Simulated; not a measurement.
# Na2O4Rh2, LDA with spin-orbit coupling: a self-consistent calculation at fixed positions

Program: an electronic-structure code (development build), plane waves with its own PAW datasets. The cell matches entry 1540092 of the Crystallography Open Database, at 1.016 times its volume per atom.

## Input

Lengths are in Å, energies in eV and positions fractional. Keys for the starting density, mixing and convergence are left out.

```yaml
crystal:
  lattice:
    - [1.556873, 2.696587, 0.0]
    - [-1.556874, 0.898866, 5.20365]
    - [3.113747, -1.797721, 5.20365]
  atoms:
    - { symbol: Na, position: [0.0, 0.0, 0.0] }
    - { symbol: Na, position: [0.5, 0.5, 0.5] }
    - { symbol: O, position: [0.0, 0.468, 0.234] }
    - { symbol: O, position: [0.5, 0.968, 0.734] }
    - { symbol: O, position: [0.0, 0.532, 0.766] }
    - { symbol: O, position: [0.5, 0.032, 0.266] }
    - { symbol: Rh, position: [0.0, 0.0, 0.5], spin: 1, spin_axis: [0.49229, -0.28423, 0.82272] }
    - { symbol: Rh, position: [0.5, 0.5, 0.0], spin: 1, spin_axis: [0.49229, -0.28423, 0.82272] }
kpoints:
  mp_grid: { grid: [6, 4, 4], shift: [0.0, 0.0, 0.0] }
magnetization:
  noncollinear: true
  spin_orbit: true
scf:
  occupations: { method: cold, width: 0.0649 }
hamiltonian:
  pseudopotentials: { kind: paw_fr }
  xc: lda
basis:
  ecutwfc: 420
```

## Result

- Free energy: -17714.5141 eV per cell, -2214.3143 eV per atom (its zero depends on the PAW datasets)
- Energy extrapolated to zero smearing: -17714.5141 eV per cell
- Valence electrons: 76
- k-points at the start of the run: 52
- Spin: spinor wavefunctions, with every site's spin moment under 0.01 μB

Electrons near each atom are the smooth valence density's integral over a sphere (radii in Å: Na 1.40, O 0.95, Rh 1.40). The spheres may overlap, only waves up to 11 Å⁻¹ are summed, and the values aren't ionic charges.

| Atom | Electrons |
|---|---|
| Na 1 | 8.52 |
| Na 2 | 8.52 |
| O 3 | 5.63 |
| O 4 | 5.63 |
| O 5 | 5.63 |
| O 6 | 5.63 |
| Rh 7 | 16.56 |
| Rh 8 | 16.56 |

Long-wave Fourier components of the smooth valence density, as its integral over the cell times exp(-iG·r), in electrons:

| h k l | d, Å | Re | Im |
|---|---|---|---|
| 0 1 1 | 5.204 | -19.2 | 0.00 |
| 1 0 -1 | 2.657 | -4.85 | 0.00 |
| 0 1 -1 | 2.657 | -4.85 | 0.00 |
| 1 0 1 | 2.657 | -4.85 | 0.00 |
| 0 2 2 | 2.602 | 17.8 | 0.00 |
| 1 1 0 | 2.549 | 15.3 | 0.00 |
| 0 0 2 | 2.549 | 15.3 | 0.00 |
| 1 -1 0 | 2.549 | 15.3 | 0.00 |
| 0 2 0 | 2.219 | 39.4 | 0.00 |
| 1 -1 -2 | 2.219 | 39.4 | 0.00 |
| 1 1 2 | 2.219 | 39.4 | 0.00 |
| 1 2 1 | 2.041 | 2.72 | 0.00 |
| 0 1 3 | 2.041 | 2.72 | 0.00 |
| 1 -2 -1 | 2.041 | 2.72 | 0.00 |

This state isn't known to be the ground state.
